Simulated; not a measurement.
# H2O4In2, PBE: a self-consistent calculation at fixed positions

Program: an electronic-structure code (development build), plane waves with its own PAW datasets. The cell matches entry 1527723 of the Crystallography Open Database, at 0.989 times its volume per atom.

## Input

Lengths are in Å, energies in eV and positions fractional. Keys for the starting density, mixing and convergence are left out.

```yaml
crystal:
  lattice:
    - [5.241075, 0.0, 0.0]
    - [0.0, 4.543594, 0.0]
    - [0.0, 0.0, 3.258235]
  atoms:
    - { symbol: H, position: [0.52, 0.213, 0.0] }
    - { symbol: H, position: [0.02, 0.787, 0.5] }
    - { symbol: O, position: [0.636, 0.018, 0.0] }
    - { symbol: O, position: [0.136, 0.982, 0.5] }
    - { symbol: O, position: [0.362, 0.478, 0.0] }
    - { symbol: O, position: [0.862, 0.522, 0.5] }
    - { symbol: In, position: [0.0, 0.26438, 0.0] }
    - { symbol: In, position: [0.5, 0.73562, 0.5] }
kpoints:
  mp_grid: { grid: [4, 4, 6], shift: [0.5, 0.0, 0.5] }
magnetization:
  spin_polarized: false
scf:
  occupations: { method: fermi_dirac, width: 0.0186 }
  lower_state_search: "off"
hamiltonian:
  pseudopotentials: { kind: paw }
  xc: pbe
basis:
  ecutwfc: 420
```

## Result

- Free energy: -13498.0709 eV per cell, -1687.2589 eV per atom (its zero depends on the PAW datasets)
- Energy extrapolated to zero smearing: -13498.0709 eV per cell
- Valence electrons: 52
- k-points at the start of the run: 18
- Spin: not polarised

Electrons near each atom are the smooth valence density's integral over a sphere (radii in Å: H 0.66, O 0.95, In 1.40). The spheres may overlap, only waves up to 11 Å⁻¹ are summed, and the values aren't ionic charges.

| Atom | Electrons |
|---|---|
| H 1 | 0.88 |
| H 2 | 0.88 |
| O 3 | 5.83 |
| O 4 | 5.83 |
| O 5 | 5.74 |
| O 6 | 5.74 |
| In 7 | 11.68 |
| In 8 | 11.68 |

Long-wave Fourier components of the smooth valence density, as its integral over the cell times exp(-iG·r), in electrons:

| h k l | d, Å | Re | Im |
|---|---|---|---|
| 0 1 0 | 4.544 | -1.48 | 0.00 |
| 1 1 0 | 3.433 | -0.03 | -13.9 |
| 1 -1 0 | 3.433 | 0.03 | 13.9 |
| 1 0 1 | 2.767 | 1.92 | 0.00 |
| 1 0 -1 | 2.767 | 1.92 | 0.00 |
| 0 1 1 | 2.648 | 0.00 | -16.4 |
| 0 1 -1 | 2.648 | 0.00 | -16.4 |
| 2 0 0 | 2.620 | 11.8 | -0.23 |
| 1 1 1 | 2.363 | -1.35 | 11.2 |
| 1 1 -1 | 2.363 | -1.35 | 11.2 |
| 1 -1 1 | 2.363 | -1.35 | 11.2 |
| 1 -1 -1 | 2.363 | -1.35 | 11.2 |
| 0 2 0 | 2.272 | 1.89 | 0.00 |
| 2 1 0 | 2.270 | -0.69 | -14.0 |

This state isn't known to be the ground state.
